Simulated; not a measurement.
# In4As4Ca2, r2SCANh: a self-consistent calculation at fixed positions

Program: an electronic-structure code (development build), plane waves with its own PAW datasets. The cell is a crystal's, with a point defect. It was generated, and needn't be a real material.

## Input

Lengths are in Å, energies in eV and positions fractional. Keys for the starting density, mixing and convergence are left out.

```yaml
crystal:
  lattice:
    - [4.093528, 0.076967, -0.01512]
    - [-1.980108, 3.610986, -0.132696]
    - [-0.06461, -0.692056, 18.34854]
  atoms:
    - { symbol: In, position: [0.32325, 0.658551, 0.166975] }
    - { symbol: In, position: [0.566304, 0.289308, 0.658339] }
    - { symbol: In, position: [0.377018, 0.737095, 0.325726] }
    - { symbol: In, position: [0.651935, 0.357912, 0.822475] }
    - { symbol: As, position: [0.318153, 0.648669, 0.607978] }
    - { symbol: As, position: [0.678863, 0.343034, 0.106043] }
    - { symbol: As, position: [0.308446, 0.646702, 0.914072] }
    - { symbol: Ca, position: [0.636332, 0.343786, 0.413472] }
    - { symbol: Ca, position: [0.973065, 0.03458, 0.008399] }
    - { symbol: As, position: [0.963044, 0.955442, 0.488634] }
kpoints:
  mp_grid: { grid: [3, 3, 1], shift: [0, 0, 0] }
magnetization:
  spin_polarized: false
scf:
  occupations: { method: fermi_dirac, width: 0.0456 }
hamiltonian:
  pseudopotentials: { kind: paw }
  xc: r2scanh
basis:
  ecutwfc: 500
```

## Result

The hybrid ran on the mesh above. Its free energy and density were then corrected to a 5×5×1 mesh, by adding the change that an r2SCAN run showed between the two meshes.

- Free energy: -45547.8286 eV per cell, -4554.7829 eV per atom (its zero depends on the PAW datasets)
- Valence electrons: 132
- k-points at the start of the run: 5
- Spin: not polarised

Electrons near each atom are the smooth valence density's integral over a sphere (radii in Å: In 1.40, As 1.40, Ca 1.40). The spheres may overlap, only waves up to 11 Å⁻¹ are summed, and the values aren't ionic charges.

| Atom | Electrons |
|---|---|
| In 1 | 11.51 |
| In 2 | 11.60 |
| In 3 | 11.48 |
| In 4 | 11.29 |
| As 5 | 14.13 |
| As 6 | 14.28 |
| As 7 | 14.08 |
| Ca 8 | 8.72 |
| Ca 9 | 8.46 |
| As 10 | 13.94 |

Long-wave Fourier components of the smooth valence density, as the integral over the cell of the density times exp(-iG·r), in electrons:

| h k l | d, Å | Re | Im |
|---|---|---|---|
| 0 0 1 | 18.308 | -1.39 | 0.89 |
| 0 0 2 | 9.154 | 15.3 | -8.03 |
| 0 0 3 | 6.103 | -4.76 | 1.86 |
| 0 0 4 | 4.577 | -31.6 | 4.86 |
| 0 0 5 | 3.662 | -6.03 | -4.49 |
| 0 1 0 | 3.640 | -19.4 | 5.86 |
| 1 0 0 | 3.624 | -23.8 | -5.28 |
| 0 1 -1 | 3.623 | -18.9 | -0.32 |
| 1 0 -1 | 3.584 | -1.06 | 4.61 |
| 1 0 1 | 3.527 | -2.22 | -1.81 |
| 0 1 1 | 3.519 | -1.82 | -10.5 |
| 1 -1 0 | 3.512 | -15.4 | 2.70 |
| 0 1 -2 | 3.474 | 22.9 | -3.40 |
| 1 -1 1 | 3.470 | -2.37 | 4.91 |

This state isn't known to be the ground state.
